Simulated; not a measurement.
# CsPbAgF2, r2SCAN: a self-consistent calculation at fixed positions

Program: an electronic-structure code (development build), plane waves with its own PAW datasets. The cell is a crystal's, with a point defect. It was generated, and needn't be a real material.

## Input

Lengths are in Å, energies in eV and positions fractional. Keys for the starting density, mixing and convergence are left out.

```yaml
crystal:
  lattice:
    - [4.760297, -0.012148, -0.007986]
    - [-0.012148, 4.732036, -0.063074]
    - [-0.007986, -0.063074, 4.815031]
  atoms:
    - { symbol: Cs, position: [0.04754, 0.963515, 0.95991] }
    - { symbol: Pb, position: [0.493124, 0.495373, 0.486031] }
    - { symbol: Ag, position: [0.019666, 0.476868, 0.485287] }
    - { symbol: F, position: [0.489084, 0.935889, 0.55576] }
    - { symbol: F, position: [0.454453, 0.537024, 0.11339] }
kpoints:
  mp_grid: { grid: [4, 4, 4], shift: [0.0, 0.5, 0.5] }
magnetization:
  spin_polarized: false
scf:
  occupations: { method: fermi_dirac }
  lower_state_search: "off"
hamiltonian:
  pseudopotentials: { kind: paw }
  xc: r2scan
basis:
  ecutwfc: 500
```

## Result

- Free energy: -26828.7384 eV per cell, -5365.7477 eV per atom (its zero depends on the PAW datasets)
- Energy extrapolated to zero smearing: -26828.7257 eV per cell
- Valence electrons: 56
- k-points at the start of the run: 32
- Spin: not polarised

Electrons near each atom are the smooth valence density's integral over a sphere (radii in Å: Cs 1.40, Pb 1.40, Ag 1.40, F 0.96). The spheres may overlap, only waves up to 11 Å⁻¹ are summed, and the values aren't ionic charges.

| Atom | Electrons |
|---|---|
| Cs 1 | 6.70 |
| Pb 2 | 12.91 |
| Ag 3 | 18.56 |
| F 4 | 6.75 |
| F 5 | 6.88 |

Long-wave Fourier components of the smooth valence density, as its integral over the cell times exp(-iG·r), in electrons:

| h k l | d, Å | Re | Im |
|---|---|---|---|
| 0 0 1 | 4.814 | -22.4 | -2.86 |
| 1 0 0 | 4.760 | -1.94 | -6.32 |
| 0 1 0 | 4.731 | -21.3 | 2.58 |
| 0 1 -1 | 3.420 | 16.5 | -6.38 |
| 1 0 -1 | 3.391 | 0.26 | -1.81 |
| 1 0 1 | 3.379 | -1.34 | 2.01 |
| 1 -1 0 | 3.364 | -2.11 | 6.65 |
| 1 1 0 | 3.347 | -1.12 | -2.23 |
| 0 1 1 | 3.330 | 15.5 | 10.2 |
| 1 -1 1 | 2.779 | 16.6 | -7.71 |
| 1 1 -1 | 2.776 | 14.9 | 5.91 |
| 1 -1 -1 | 2.737 | 13.0 | -0.33 |
| 1 1 1 | 2.721 | 16.6 | -1.89 |
| 0 0 2 | 2.407 | 21.8 | -4.23 |

This state isn't known to be the ground state.
